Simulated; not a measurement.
# CdSr, PBE: a self-consistent calculation at fixed positions

Program: an electronic-structure code (development build), plane waves with its own PAW datasets. The cell is a known structure type with other elements put in, then strained and with its atoms displaced. It was generated, and needn't be a real material.

## Input

Lengths are in Å, energies in eV and positions fractional. Keys for the starting density, mixing and convergence are left out.

```yaml
crystal:
  lattice:
    - [-0.001833, 3.104072, 3.102942]
    - [3.179625, 0.01175, 3.089359]
    - [3.234583, 3.145447, -0.043208]
  atoms:
    - { symbol: Cd, position: [0.000837, 0.00207, 0.999405] }
    - { symbol: Sr, position: [0.247168, 0.256678, 0.237427] }
kpoints:
  mp_grid: { grid: [5, 5, 5], shift: [0.0, 0.0, 0.0] }
magnetization:
  spin_polarized: false
scf:
  occupations: { method: fermi_dirac }
  lower_state_search: "off"
hamiltonian:
  pseudopotentials: { kind: paw }
  xc: pbe
basis:
  ecutwfc: 420
```

## Result

- Free energy: -11796.5479 eV per cell, -5898.2740 eV per atom (its zero depends on the PAW datasets)
- Energy extrapolated to zero smearing: -11796.5305 eV per cell
- Valence electrons: 30
- k-points at the start of the run: 63
- Spin: not polarised

Electrons near each atom are the smooth valence density's integral over a sphere (radii in Å: Cd 1.40, Sr 1.40). The spheres may overlap, only waves up to 11 Å⁻¹ are summed, and the values aren't ionic charges.

| Atom | Electrons |
|---|---|
| Cd 1 | 19.01 |
| Sr 2 | 8.28 |

Long-wave Fourier components of the smooth valence density, as its integral over the cell times exp(-iG·r), in electrons:

| h k l | d, Å | Re | Im |
|---|---|---|---|
| 0 0 1 | 3.688 | 15.6 | -5.58 |
| 1 0 0 | 3.624 | 15.1 | -5.63 |
| 1 1 1 | 3.621 | 14.7 | 5.32 |
| 0 1 0 | 3.604 | 14.8 | -5.71 |
| 0 1 1 | 3.207 | 9.04 | -0.32 |
| 1 0 1 | 3.119 | 8.94 | -0.49 |
| 1 1 0 | 3.117 | 8.92 | -0.13 |
| 1 0 -1 | 2.256 | 13.6 | -0.28 |
| 1 1 2 | 2.255 | 13.6 | 0.29 |
| 1 -1 0 | 2.217 | 13.3 | 0.26 |
| 1 2 1 | 2.216 | 13.3 | -0.24 |
| 0 1 -1 | 2.215 | 13.3 | -0.52 |
| 2 1 1 | 2.195 | 13.1 | 0.01 |
| 0 1 2 | 1.944 | 8.60 | 2.08 |

This state isn't known to be the ground state.
